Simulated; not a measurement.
# YbF2, a composed functional: a self-consistent calculation at fixed positions

Program: an electronic-structure code (development build), plane waves with its own PAW datasets. The cell is a known structure type with other elements put in, at an estimated volume. It was generated, and needn't be a real material.

## Input

Lengths are in Å, energies in eV and positions fractional. Keys for the starting density, mixing and convergence are left out.

```yaml
crystal:
  lattice:
    - [0.0, 2.687816, 2.687816]
    - [2.687816, 0.0, 2.687816]
    - [2.687816, 2.687816, 0.0]
  atoms:
    - { symbol: Yb, position: [0.0, 0.0, 0.0], spin: 1.0 }
    - { symbol: F, position: [0.25, 0.25, 0.25] }
    - { symbol: F, position: [0.75, 0.75, 0.75] }
kpoints:
  mp_grid: { grid: [4, 4, 4], shift: [0, 0, 0] }
magnetization:
  spin_polarized: true
scf:
  occupations: { method: fermi_dirac }
hamiltonian:
  pseudopotentials: { kind: paw }
  xc:
    exchange: pbe
    correlation: pbe
    exx: [{ coeff: 0.317, omega: 0.724 }, { coeff: 0.091 }]
basis:
  ecutwfc: 420
```

## Result

The hybrid ran on the mesh above. Its free energy and density were then corrected to a 6×6×6 mesh, by adding the change that a PBE run showed between the two meshes.

- Free energy: -15414.4531 eV per cell, -5138.1510 eV per atom (its zero depends on the PAW datasets)
- Valence electrons: 38
- k-points at the start of the run: 8
- Spin: collinear, with every site's spin moment under 0.01 μB

Electrons near each atom are the smooth valence density's integral over a sphere (radii in Å: Yb 1.40, F 0.96). The spheres may overlap, only waves up to 11 Å⁻¹ are summed, and the values aren't ionic charges.

| Atom | Electrons |
|---|---|
| Yb 1 | 22.30 |
| F 2 | 6.82 |
| F 3 | 6.82 |

Long-wave Fourier components of the smooth valence density, as its integral over the cell times exp(-iG·r), in electrons:

| h k l | d, Å | Re | Im |
|---|---|---|---|
| 1 1 1 | 3.104 | 17.0 | 0.00 |
| 0 0 1 | 3.104 | 17.0 | 0.00 |
| 0 1 0 | 3.104 | 17.0 | 0.00 |
| 1 0 0 | 3.104 | 17.0 | 0.00 |
| 0 1 1 | 2.688 | 5.12 | 0.00 |
| 1 0 1 | 2.688 | 5.12 | 0.00 |
| 1 1 0 | 2.688 | 5.12 | 0.00 |
| 0 1 -1 | 1.901 | 19.0 | 0.00 |
| 1 0 -1 | 1.901 | 19.0 | 0.00 |
| 1 1 2 | 1.901 | 19.0 | 0.00 |
| 1 2 1 | 1.901 | 19.0 | 0.00 |
| 1 -1 0 | 1.901 | 19.0 | 0.00 |
| 2 1 1 | 1.901 | 19.0 | 0.00 |
| 0 1 2 | 1.621 | 9.18 | 0.00 |

This state isn't known to be the ground state.
